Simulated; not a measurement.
# LuFe2O4, PBE: a self-consistent calculation at fixed positions

Program: an electronic-structure code (development build), plane waves with its own PAW datasets. The cell is strained, with displaced atoms. It was generated, and needn't be a real material.

## Input

Lengths are in Å, energies in eV and positions fractional. Keys for the starting density, mixing and convergence are left out.

```yaml
crystal:
  lattice:
    - [3.364962, 0.01894, 0.011947]
    - [-1.666079, 2.924865, -0.03839]
    - [0.018325, -2.047897, 8.424403]
  atoms:
    - { symbol: Lu, position: [0.983907, 0.006145, 0.007685] }
    - { symbol: Fe, position: [0.155845, 0.435511, 0.641067] }
    - { symbol: Fe, position: [0.773234, 0.541148, 0.349204] }
    - { symbol: O, position: [0.131561, 0.277788, 0.371998] }
    - { symbol: O, position: [0.842916, 0.768414, 0.625116] }
    - { symbol: O, position: [0.305322, 0.583367, 0.895577] }
    - { symbol: O, position: [0.694707, 0.427042, 0.139454] }
kpoints:
  mp_grid: { grid: [6, 6, 2], shift: [0.5, 0.5, 0.0] }
magnetization:
  spin_polarized: true
scf:
  occupations: { method: fermi_dirac }
hamiltonian:
  pseudopotentials: { kind: paw }
  xc: pbe
basis:
  ecutwfc: 420
```

## Result

- Free energy: -25966.2241 eV per cell, -3709.4606 eV per atom (its zero depends on the PAW datasets)
- Energy extrapolated to zero smearing: -25966.1584 eV per cell
- Valence electrons: 81
- k-points at the start of the run: 36
- Spin: collinear
- Total spin moment of the cell: about 8.8 μB

Electrons near each atom are the smooth valence density's integral over a sphere (radii in Å: Lu 1.40, Fe 1.40, O 0.95). The spheres may overlap, only waves up to 11 Å⁻¹ are summed, and the values aren't ionic charges. The spin moments are the program's own, from other spheres that don't overlap.

| Atom | Electrons | Spin moment, μB |
|---|---|---|
| Lu 1 | 23.26 | 0.02 |
| Fe 2 | 15.73 | 3.39 |
| Fe 3 | 16.36 | 3.23 |
| O 4 | 5.74 | 0.35 |
| O 5 | 5.72 | 0.34 |
| O 6 | 5.78 | 0.08 |
| O 7 | 5.83 | 0.15 |

Long-wave Fourier components of the smooth valence density, as its integral over the cell times exp(-iG·r), in electrons:

| h k l | d, Å | Re | Im |
|---|---|---|---|
| 0 0 1 | 8.401 | 5.30 | -2.68 |
| 0 0 2 | 4.201 | 13.5 | -2.43 |
| 0 1 -1 | 2.921 | 27.7 | -0.72 |
| 1 0 0 | 2.912 | 27.0 | 3.89 |
| 1 -1 0 | 2.880 | 21.2 | 3.72 |
| 1 0 -1 | 2.860 | -10.9 | -2.32 |
| 0 1 0 | 2.844 | -12.0 | -1.88 |
| 1 -1 1 | 2.841 | -7.58 | -1.13 |
| 0 0 3 | 2.800 | 37.2 | 1.49 |
| 0 1 -2 | 2.682 | 23.3 | 3.10 |
| 1 0 1 | 2.654 | 21.7 | 2.48 |
| 1 -1 -1 | 2.621 | 29.2 | 3.90 |
| 1 0 -2 | 2.540 | 17.6 | 3.64 |
| 1 -1 2 | 2.536 | 22.0 | 5.06 |

This state isn't known to be the ground state.
